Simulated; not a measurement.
# Sr3As3Na3, r2SCAN: a self-consistent calculation at fixed positions

Program: an electronic-structure code (development build), plane waves with its own PAW datasets. The cell matches entry 8104016 of the Crystallography Open Database, at 1.012 times its volume per atom.

## Input

Lengths are in Å, energies in eV and positions fractional. Keys for the starting density, mixing and convergence are left out.

```yaml
crystal:
  lattice:
    - [3.930752, 6.80826, 0.0]
    - [-3.930752, 6.80826, 0.0]
    - [0.0, 0.0, 4.604036]
  atoms:
    - { symbol: Sr, position: [0.58365, 0.41635, 0.5] }
    - { symbol: Sr, position: [0.41635, 0.0, 0.5] }
    - { symbol: Sr, position: [0.0, 0.58365, 0.5] }
    - { symbol: As, position: [0.0, 0.0, 0.5] }
    - { symbol: As, position: [0.33333, 0.33334, 0.0] }
    - { symbol: As, position: [0.66667, 0.66666, 0.0] }
    - { symbol: Na, position: [0.24098, 0.75902, 0.0] }
    - { symbol: Na, position: [0.75902, 0.0, 0.0] }
    - { symbol: Na, position: [0.0, 0.24098, 0.0] }
kpoints:
  mp_grid: { grid: [3, 3, 4], shift: [0.0, 0.0, 0.0] }
magnetization:
  spin_polarized: false
scf:
  occupations: { method: fermi_dirac }
  lower_state_search: "off"
hamiltonian:
  pseudopotentials: { kind: paw }
  xc: r2scan
basis:
  ecutwfc: 500
```

## Result

- Free energy: -29734.5269 eV per cell, -3303.8363 eV per atom (its zero depends on the PAW datasets)
- Energy extrapolated to zero smearing: -29734.5268 eV per cell
- Valence electrons: 102
- k-points at the start of the run: 9
- Spin: not polarised

Electrons near each atom are the smooth valence density's integral over a sphere (radii in Å: Sr 1.40, As 1.40, Na 1.40). The spheres may overlap, only waves up to 11 Å⁻¹ are summed, and the values aren't ionic charges.

| Atom | Electrons |
|---|---|
| Sr 1 | 8.00 |
| Sr 2 | 8.00 |
| Sr 3 | 8.00 |
| As 4 | 14.08 |
| As 5 | 14.08 |
| As 6 | 14.08 |
| Na 7 | 8.34 |
| Na 8 | 8.34 |
| Na 9 | 8.34 |

Long-wave Fourier components of the smooth valence density, as its integral over the cell times exp(-iG·r), in electrons:

| h k l | d, Å | Re | Im |
|---|---|---|---|
| 0 1 0 | 6.808 | 3.21 | 0.00 |
| 1 0 0 | 6.808 | 3.21 | 0.00 |
| 1 1 0 | 6.808 | 3.21 | 0.00 |
| 0 0 1 | 4.604 | 15.5 | 0.00 |
| 1 2 0 | 3.931 | 21.9 | 2.51 |
| 1 -1 0 | 3.931 | 21.9 | 2.51 |
| 2 1 0 | 3.931 | 21.9 | -2.51 |
| 0 1 1 | 3.814 | -11.1 | 0.00 |
| 0 1 -1 | 3.814 | -11.1 | 0.00 |
| 1 0 1 | 3.814 | -11.1 | 0.00 |
| 1 0 -1 | 3.814 | -11.1 | 0.00 |
| 1 1 1 | 3.814 | -11.1 | 0.00 |
| 1 1 -1 | 3.814 | -11.1 | 0.00 |
| 0 2 0 | 3.404 | 3.67 | 0.00 |

This state isn't known to be the ground state.
